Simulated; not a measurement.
# Br8AuHg2Rb2, a composed functional: a self-consistent calculation at fixed positions

Program: an electronic-structure code (development build), plane waves with its own PAW datasets. The cell is a known structure type with other elements put in, then strained and with its atoms displaced. It was generated, and needn't be a real material.

## Input

Lengths are in Å, energies in eV and positions fractional. Keys for the starting density, mixing and convergence are left out.

```yaml
crystal:
  lattice:
    - [5.985842, 3.692745, 0.019692]
    - [5.931477, -3.601957, 0.081049]
    - [3.356286, 0.109679, -9.626518]
  atoms:
    - { symbol: Br, position: [0.898369, 0.908745, 0.710533] }
    - { symbol: Br, position: [0.07777, 0.088118, 0.304577] }
    - { symbol: Au, position: [0.995224, 0.99515, 0.009741] }
    - { symbol: Br, position: [0.354243, 0.353882, 0.506073] }
    - { symbol: Br, position: [0.643028, 0.6501, 0.511865] }
    - { symbol: Br, position: [0.903513, 0.365557, 0.857068] }
    - { symbol: Br, position: [0.622024, 0.088441, 0.128324] }
    - { symbol: Br, position: [0.081896, 0.658288, 0.125612] }
    - { symbol: Br, position: [0.378083, 0.902773, 0.860923] }
    - { symbol: Hg, position: [0.137051, 0.09328, 0.602824] }
    - { symbol: Hg, position: [0.857168, 0.881365, 0.407626] }
    - { symbol: Rb, position: [0.360672, 0.402334, 0.846726] }
    - { symbol: Rb, position: [0.585675, 0.6018, 0.168561] }
kpoints:
  mp_grid: { grid: [3, 3, 2], shift: [0.0, 0.5, 0.5] }
magnetization:
  spin_polarized: false
scf:
  occupations: { method: fermi_dirac }
  lower_state_search: "off"
hamiltonian:
  pseudopotentials: { kind: paw }
  xc: { exchange: { slater: 0.74, rpw86: 0.26 }, correlation: pbesol }
basis:
  ecutwfc: 420
```

## Result

- Free energy: -68035.1042 eV per cell, -5233.4696 eV per atom (its zero depends on the PAW datasets)
- Energy extrapolated to zero smearing: -68035.0518 eV per cell
- Valence electrons: 133
- k-points at the start of the run: 9
- Spin: not polarised

Electrons near each atom are the smooth valence density's integral over a sphere (radii in Å: Br 1.40, Au 1.40, Hg 1.40, Rb 1.40). The spheres may overlap, only waves up to 11 Å⁻¹ are summed, and the values aren't ionic charges.

| Atom | Electrons |
|---|---|
| Br 1 | 6.04 |
| Br 2 | 6.04 |
| Au 3 | 18.10 |
| Br 4 | 5.95 |
| Br 5 | 5.99 |
| Br 6 | 6.06 |
| Br 7 | 6.11 |
| Br 8 | 6.33 |
| Br 9 | 6.04 |
| Hg 10 | 18.48 |
| Hg 11 | 18.52 |
| Rb 12 | 7.44 |
| Rb 13 | 7.42 |

Long-wave Fourier components of the smooth valence density, as its integral over the cell times exp(-iG·r), in electrons:

| h k l | d, Å | Re | Im |
|---|---|---|---|
| 0 0 1 | 9.653 | -3.80 | 1.21 |
| 1 0 0 | 6.150 | 32.3 | 0.17 |
| 0 1 0 | 6.101 | 37.9 | 3.76 |
| 1 1 1 | 5.740 | 32.0 | 0.13 |
| 1 0 1 | 5.699 | 16.2 | -0.52 |
| 1 1 0 | 5.643 | 18.7 | 1.96 |
| 0 1 1 | 5.574 | 9.13 | -1.07 |
| 0 0 2 | 4.827 | 20.3 | -2.55 |
| 0 1 -1 | 4.823 | -20.3 | -0.98 |
| 1 0 -1 | 4.792 | -19.4 | -1.82 |
| 1 1 2 | 4.439 | -9.02 | -0.64 |
| 1 1 -1 | 4.306 | 0.81 | 3.27 |
| 1 0 2 | 4.204 | 1.94 | 0.35 |
| 0 1 2 | 4.118 | 8.24 | -1.97 |

This state isn't known to be the ground state.
